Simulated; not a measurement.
# Al4F12, r2SCAN: a self-consistent calculation at fixed positions

Program: an electronic-structure code (development build), plane waves with its own PAW datasets. The cell is a slab in vacuum. It was generated, and needn't be a real material.

## Input

Lengths are in Å, energies in eV and positions fractional. Keys for the starting density, mixing and convergence are left out.

```yaml
crystal:
  lattice:
    - [5.0231, 0.0, 0.0]
    - [-2.437183, 4.145323, 0.0]
    - [0.0, 0.0, 24.27085871]
  atoms:
    - { symbol: Al, position: [0.902274, 0.010786, 0.44028629] }
    - { symbol: Al, position: [0.212734, 0.65801, 0.59981019] }
    - { symbol: Al, position: [0.323406, 0.757912, 0.35021423] }
    - { symbol: Al, position: [0.628669, 0.373521, 0.51201809] }
    - { symbol: F, position: [0.274768, 0.115636, 0.47225024] }
    - { symbol: F, position: [0.549236, 0.743963, 0.63427415] }
    - { symbol: F, position: [0.099799, 0.913175, 0.3848997] }
    - { symbol: F, position: [0.381436, 0.539229, 0.5448229] }
    - { symbol: F, position: [0.129686, 0.416456, 0.40351394] }
    - { symbol: F, position: [0.45167, 0.056701, 0.56645378] }
    - { symbol: F, position: [0.618615, 0.951497, 0.39236332] }
    - { symbol: F, position: [0.919438, 0.588657, 0.5593319] }
    - { symbol: F, position: [0.76215, 0.139956, 0.4848946] }
    - { symbol: F, position: [0.096062, 0.791557, 0.64978577] }
    - { symbol: F, position: [0.74198, 0.665103, 0.462307] }
    - { symbol: F, position: [0.059481, 0.310533, 0.62695334] }
kpoints:
  mp_grid: { grid: [4, 4, 1], shift: [0.0, 0.0, 0.0] }
magnetization:
  spin_polarized: false
scf:
  occupations: { method: fermi_dirac, width: 0.0136 }
  lower_state_search: "off"
hamiltonian:
  pseudopotentials: { kind: paw }
  xc: r2scan
efield:
  axis: 3
  dipole_correction: true
  amplitude: 0.241
basis:
  ecutwfc: 500
```

## Result

- Free energy: -11890.4407 eV per cell, -743.1525 eV per atom (its zero depends on the PAW datasets)
- Energy extrapolated to zero smearing: -11890.4347 eV per cell
- Valence electrons: 96
- k-points at the start of the run: 10
- Spin: not polarised

Electrons near each atom are the smooth valence density's integral over a sphere (radii in Å: Al 1.40, F 0.96). The spheres may overlap, only waves up to 11 Å⁻¹ are summed, and the values aren't ionic charges.

| Atom | Electrons |
|---|---|
| Al 1 | 6.66 |
| Al 2 | 7.07 |
| Al 3 | 3.29 |
| Al 4 | 4.96 |
| F 5 | 6.85 |
| F 6 | 6.59 |
| F 7 | 6.83 |
| F 8 | 6.82 |
| F 9 | 6.80 |
| F 10 | 6.84 |
| F 11 | 6.91 |
| F 12 | 6.91 |
| F 13 | 6.96 |
| F 14 | 6.67 |
| F 15 | 6.98 |
| F 16 | 6.70 |

Long-wave Fourier components of the smooth valence density, as the integral over the cell of the density times exp(-iG·r), in electrons:

| h k l | d, Å | Re | Im |
|---|---|---|---|
| 0 0 1 | 24.271 | -79.8 | 5.30 |
| 0 0 2 | 12.135 | 41.1 | -5.68 |
| 0 0 3 | 8.090 | -1.96 | 0.27 |
| 0 0 4 | 6.068 | -19.1 | 6.49 |
| 0 0 5 | 4.854 | 17.9 | -8.17 |
| 1 0 0 | 4.330 | 3.74 | -5.64 |
| 1 0 1 | 4.263 | 1.14 | 2.24 |
| 1 0 -1 | 4.263 | -3.69 | 3.13 |
| 1 -1 0 | 4.262 | -3.48 | 4.53 |
| 1 -1 1 | 4.198 | 2.46 | -5.24 |
| 1 -1 -1 | 4.198 | 1.73 | 0.09 |
| 0 1 0 | 4.145 | 4.73 | 8.52 |
| 0 1 1 | 4.086 | -7.28 | -11.4 |
| 0 1 -1 | 4.086 | 0.74 | 2.81 |

This state isn't known to be the ground state.
